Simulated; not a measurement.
# AgSb2F12, PBE: a self-consistent calculation at fixed positions

Program: an electronic-structure code (development build), plane waves with its own PAW datasets. The cell is a slab in vacuum. It was generated, and needn't be a real material.

## Input

Lengths are in Å, energies in eV and positions fractional. Keys for the starting density, mixing and convergence are left out.

```yaml
crystal:
  lattice:
    - [5.123724, 0.0, 0.0]
    - [0.308374, -8.673228, 0.0]
    - [0.0, 0.0, 20.36420638]
  atoms:
    - { symbol: Ag, position: [0.53297, 0.51086, 0.41739903] }
    - { symbol: Sb, position: [0.011595, 0.322413, 0.53073248] }
    - { symbol: Sb, position: [0.525965, 0.873468, 0.52200191] }
    - { symbol: F, position: [0.699601, 0.339933, 0.57952992] }
    - { symbol: F, position: [0.829874, 0.837561, 0.47414118] }
    - { symbol: F, position: [0.165645, 0.502792, 0.58260097] }
    - { symbol: F, position: [0.364436, 0.68236, 0.47614314] }
    - { symbol: F, position: [0.830233, 0.228968, 0.47859999] }
    - { symbol: F, position: [0.671538, 0.983215, 0.57572227] }
    - { symbol: F, position: [0.133195, 0.171323, 0.58111316] }
    - { symbol: F, position: [0.362934, 0.008138, 0.46720784] }
    - { symbol: F, position: [0.874048, 0.512399, 0.47171667] }
    - { symbol: F, position: [0.708694, 0.673101, 0.58244088] }
    - { symbol: F, position: [0.322405, 0.33644, 0.49046549] }
    - { symbol: F, position: [0.238343, 0.840773, 0.57268431] }
kpoints:
  mp_grid: { grid: [4, 2, 1], shift: [0.0, 0.0, 0.0] }
magnetization:
  spin_polarized: false
scf:
  occupations: { method: fermi_dirac }
  lower_state_search: "off"
hamiltonian:
  pseudopotentials: { kind: paw }
  xc: pbe
efield:
  axis: 3
  dipole_correction: true
  amplitude: 0.061
basis:
  ecutwfc: 420
```

## Result

- Free energy: -30249.9329 eV per cell, -2016.6622 eV per atom (its zero depends on the PAW datasets)
- Energy extrapolated to zero smearing: -30249.7943 eV per cell
- Valence electrons: 133
- k-points at the start of the run: 6
- Spin: not polarised

Electrons near each atom are the smooth valence density's integral over a sphere (radii in Å: Ag 1.40, Sb 1.40, F 0.96). The spheres may overlap, only waves up to 11 Å⁻¹ are summed, and the values aren't ionic charges.

| Atom | Electrons |
|---|---|
| Ag 1 | 17.88 |
| Sb 2 | 15.27 |
| Sb 3 | 15.03 |
| F 4 | 6.72 |
| F 5 | 6.74 |
| F 6 | 6.57 |
| F 7 | 6.68 |
| F 8 | 6.94 |
| F 9 | 6.91 |
| F 10 | 6.81 |
| F 11 | 6.78 |
| F 12 | 6.69 |
| F 13 | 6.48 |
| F 14 | 6.80 |
| F 15 | 6.73 |

Long-wave Fourier components of the smooth valence density, as the integral over the cell of the density times exp(-iG·r), in electrons:

| h k l | d, Å | Re | Im |
|---|---|---|---|
| 0 0 1 | 20.364 | -123 | 9.49 |
| 0 0 2 | 10.182 | 97.3 | -16.1 |
| 0 1 0 | 8.673 | -16.0 | -0.71 |
| 0 1 1 | 7.980 | 15.4 | 8.89 |
| 0 1 -1 | 7.980 | 11.4 | -7.26 |
| 0 0 3 | 6.788 | -62.0 | 17.7 |
| 0 1 2 | 6.603 | -10.2 | -15.0 |
| 0 1 -2 | 6.603 | -2.95 | 12.8 |
| 0 1 3 | 5.346 | 2.54 | 17.4 |
| 0 1 -3 | 5.346 | -6.65 | -14.5 |
| 1 0 0 | 5.120 | -14.7 | 5.99 |
| 0 0 4 | 5.091 | 26.5 | -13.9 |
| 1 0 1 | 4.966 | 14.1 | 3.76 |
| 1 0 -1 | 4.966 | 11.6 | -14.3 |

This state isn't known to be the ground state.
